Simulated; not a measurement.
# Nd2Ni2O6, r2SCAN: a self-consistent calculation at fixed positions

Program: an electronic-structure code (development build), plane waves with its own PAW datasets. The cell is a known structure type with other elements put in, at an estimated volume. It was generated, and needn't be a real material.

## Input

Lengths are in Å, energies in eV and positions fractional. Keys for the starting density, mixing and convergence are left out.

```yaml
crystal:
  lattice:
    - [2.75549752, 1.59088647, 4.41704943]
    - [-2.75549752, 1.59088647, 4.41704943]
    - [0.0, -3.18177293, 4.41704943]
  atoms:
    - { symbol: Nd, position: [0.25, 0.25, 0.25] }
    - { symbol: Nd, position: [0.75, 0.75, 0.75] }
    - { symbol: Ni, position: [0.0, 0.0, 0.0] }
    - { symbol: Ni, position: [0.5, 0.5, 0.5] }
    - { symbol: O, position: [0.6942, 0.8058, 0.25] }
    - { symbol: O, position: [0.25, 0.6942, 0.8058] }
    - { symbol: O, position: [0.8058, 0.25, 0.6942] }
    - { symbol: O, position: [0.3058, 0.1942, 0.75] }
    - { symbol: O, position: [0.75, 0.3058, 0.1942] }
    - { symbol: O, position: [0.1942, 0.75, 0.3058] }
kpoints:
  mp_grid: { grid: [4, 4, 4], shift: [0.0, 0.0, 0.0] }
magnetization:
  spin_polarized: false
scf:
  occupations: { method: fermi_dirac }
  lower_state_search: standard
hamiltonian:
  pseudopotentials: { kind: paw }
  xc: r2scan
basis:
  ecutwfc: 500
```

## Result

- Free energy: -29794.6095 eV per cell, -2979.4609 eV per atom (its zero depends on the PAW datasets)
- Energy extrapolated to zero smearing: -29794.1702 eV per cell
- Valence electrons: 100
- k-points at the start of the run: 13
- Spin: not polarised

Electrons near each atom are the smooth valence density's integral over a sphere (radii in Å: Nd 1.40, Ni 1.38, O 0.95). The spheres may overlap, only waves up to 11 Å⁻¹ are summed, and the values aren't ionic charges.

| Atom | Electrons |
|---|---|
| Nd 1 | 11.29 |
| Nd 2 | 11.29 |
| Ni 3 | 18.37 |
| Ni 4 | 18.37 |
| O 5 | 5.68 |
| O 6 | 5.68 |
| O 7 | 5.68 |
| O 8 | 5.68 |
| O 9 | 5.68 |
| O 10 | 5.68 |

Long-wave Fourier components of the smooth valence density, as the integral over the cell of the density times exp(-iG·r), in electrons:

| h k l | d, Å | Re | Im |
|---|---|---|---|
| 1 0 1 | 3.873 | 21.8 | 0.00 |
| 0 1 1 | 3.873 | 21.8 | 0.00 |
| 1 1 0 | 3.873 | 21.8 | 0.00 |
| 1 0 -1 | 2.756 | 27.9 | 0.00 |
| 0 1 -1 | 2.756 | 27.9 | 0.00 |
| 1 -1 0 | 2.756 | 27.9 | 0.00 |
| 1 1 2 | 2.721 | 29.6 | 0.00 |
| 2 1 1 | 2.721 | 29.6 | 0.00 |
| 1 2 1 | 2.721 | 29.6 | 0.00 |
| 0 1 2 | 2.338 | -9.83 | 0.00 |
| 1 0 2 | 2.338 | 9.83 | 0.00 |
| 2 0 1 | 2.338 | -9.83 | 0.00 |
| 0 2 1 | 2.338 | 9.83 | 0.00 |
| 2 1 0 | 2.338 | 9.83 | 0.00 |

This state isn't known to be the ground state. Spin polarisation was switched off, and a magnetic state may lie much lower.
